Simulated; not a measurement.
# ThB6, r2SCAN: a self-consistent calculation at fixed positions

Program: an electronic-structure code (development build), plane waves with its own PAW datasets. The cell is strained, with displaced atoms. It was generated, and needn't be a real material.

## Input

Lengths are in Å, energies in eV and positions fractional. Keys for the starting density, mixing and convergence are left out.

```yaml
crystal:
  lattice:
    - [4.152237, -0.056919, -0.008927]
    - [-0.056919, 4.086793, 0.086141]
    - [-0.008927, 0.086141, 4.066798]
  atoms:
    - { symbol: Th, position: [0.500507, 0.512311, 0.487638] }
    - { symbol: B, position: [0.282771, 0.00459, 0.000153] }
    - { symbol: B, position: [0.998177, 0.312498, 0.995152] }
    - { symbol: B, position: [0.700815, 0.997732, 0.004197] }
    - { symbol: B, position: [0.019048, 0.719952, 0.00268] }
    - { symbol: B, position: [0.005614, 0.002448, 0.299714] }
    - { symbol: B, position: [0.999943, 0.994988, 0.706147] }
kpoints:
  mp_grid: { grid: [4, 5, 5], shift: [0.0, 0.5, 0.0] }
magnetization:
  spin_polarized: false
scf:
  occupations: { method: gaussian, width: 0.0217 }
  lower_state_search: "off"
hamiltonian:
  pseudopotentials: { kind: paw }
  xc: r2scan
basis:
  ecutwfc: 500
```

## Result

- Free energy: -14186.9566 eV per cell, -2026.7081 eV per atom (its zero depends on the PAW datasets)
- Energy extrapolated to zero smearing: -14186.9565 eV per cell
- Valence electrons: 30
- k-points at the start of the run: 51
- Spin: not polarised

Electrons near each atom are the smooth valence density's integral over a sphere (radii in Å: Th 1.40, B 1.15). The spheres may overlap, only waves up to 11 Å⁻¹ are summed, and the values aren't ionic charges.

| Atom | Electrons |
|---|---|
| Th 1 | 8.52 |
| B 2 | 3.88 |
| B 3 | 3.63 |
| B 4 | 3.59 |
| B 5 | 3.97 |
| B 6 | 3.78 |
| B 7 | 3.83 |

Long-wave Fourier components of the smooth valence density, as its integral over the cell times exp(-iG·r), in electrons:

| h k l | d, Å | Re | Im |
|---|---|---|---|
| 1 0 0 | 4.151 | 0.81 | -0.34 |
| 0 1 0 | 4.083 | 0.73 | 0.63 |
| 0 0 1 | 4.064 | 0.72 | -0.50 |
| 1 -1 0 | 2.952 | 4.82 | 0.07 |
| 0 1 1 | 2.943 | 4.82 | 0.06 |
| 1 0 -1 | 2.909 | 4.78 | -0.55 |
| 1 0 1 | 2.899 | 4.71 | 0.12 |
| 1 1 0 | 2.872 | 4.75 | -0.23 |
| 0 1 -1 | 2.821 | 4.31 | -0.41 |
| 1 -1 -1 | 2.427 | -4.05 | -0.12 |
| 1 1 1 | 2.376 | -3.60 | 0.08 |
| 1 -1 1 | 2.352 | -3.63 | -0.39 |
| 1 1 -1 | 2.316 | -3.23 | 0.34 |
| 2 0 0 | 2.075 | 2.71 | -0.34 |

This state isn't known to be the ground state.
